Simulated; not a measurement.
# LaSi2Pd2, r2SCAN: a self-consistent calculation at fixed positions

Program: an electronic-structure code (development build), plane waves with its own PAW datasets. The cell is a known structure type with other elements put in, at an estimated volume. It was generated, and needn't be a real material.

## Input

Lengths are in Å, energies in eV and positions fractional. Keys for the starting density, mixing and convergence are left out.

```yaml
crystal:
  lattice:
    - [0.0, 4.262896, 0.0]
    - [4.262896, 0.0, 0.0]
    - [2.131448, 2.131448, -5.003029]
  atoms:
    - { symbol: La, position: [0.0, 0.0, 0.0] }
    - { symbol: Si, position: [0.39, 0.39, 0.22] }
    - { symbol: Si, position: [0.61, 0.61, 0.78] }
    - { symbol: Pd, position: [0.75, 0.25, 0.5] }
    - { symbol: Pd, position: [0.25, 0.75, 0.5] }
kpoints:
  mp_grid: { grid: [5, 5, 4], shift: [0.0, 0.0, 0.0] }
magnetization:
  spin_polarized: false
scf:
  occupations: { method: fermi_dirac }
  lower_state_search: "off"
hamiltonian:
  pseudopotentials: { kind: paw }
  xc: r2scan
basis:
  ecutwfc: 500
```

## Result

- Free energy: -21518.9431 eV per cell, -4303.7886 eV per atom (its zero depends on the PAW datasets)
- Energy extrapolated to zero smearing: -21518.9080 eV per cell
- Valence electrons: 55
- k-points at the start of the run: 33
- Spin: not polarised

Electrons near each atom are the smooth valence density's integral over a sphere (radii in Å: La 1.40, Si 1.40, Pd 1.40). The spheres may overlap, only waves up to 11 Å⁻¹ are summed, and the values aren't ionic charges.

| Atom | Electrons |
|---|---|
| La 1 | 8.21 |
| Si 2 | 3.65 |
| Si 3 | 3.65 |
| Pd 4 | 17.44 |
| Pd 5 | 17.44 |

Long-wave Fourier components of the smooth valence density, as its integral over the cell times exp(-iG·r), in electrons:

| h k l | d, Å | Re | Im |
|---|---|---|---|
| 0 0 1 | 5.003 | -22.2 | 0.00 |
| 0 1 0 | 3.922 | 2.82 | 0.00 |
| 0 1 1 | 3.922 | 2.82 | 0.00 |
| 1 0 0 | 3.922 | 2.82 | 0.00 |
| 1 0 1 | 3.922 | 2.82 | 0.00 |
| 1 1 1 | 3.014 | -17.3 | 0.00 |
| 1 -1 0 | 3.014 | -17.3 | 0.00 |
| 0 1 2 | 2.627 | 3.62 | 0.00 |
| 0 1 -1 | 2.627 | 3.62 | 0.00 |
| 1 0 2 | 2.627 | 3.62 | 0.00 |
| 1 0 -1 | 2.627 | 3.62 | 0.00 |
| 1 1 0 | 2.582 | 23.6 | 0.00 |
| 1 1 2 | 2.582 | 23.6 | 0.00 |
| 1 -1 1 | 2.582 | 23.6 | 0.00 |

This state isn't known to be the ground state.
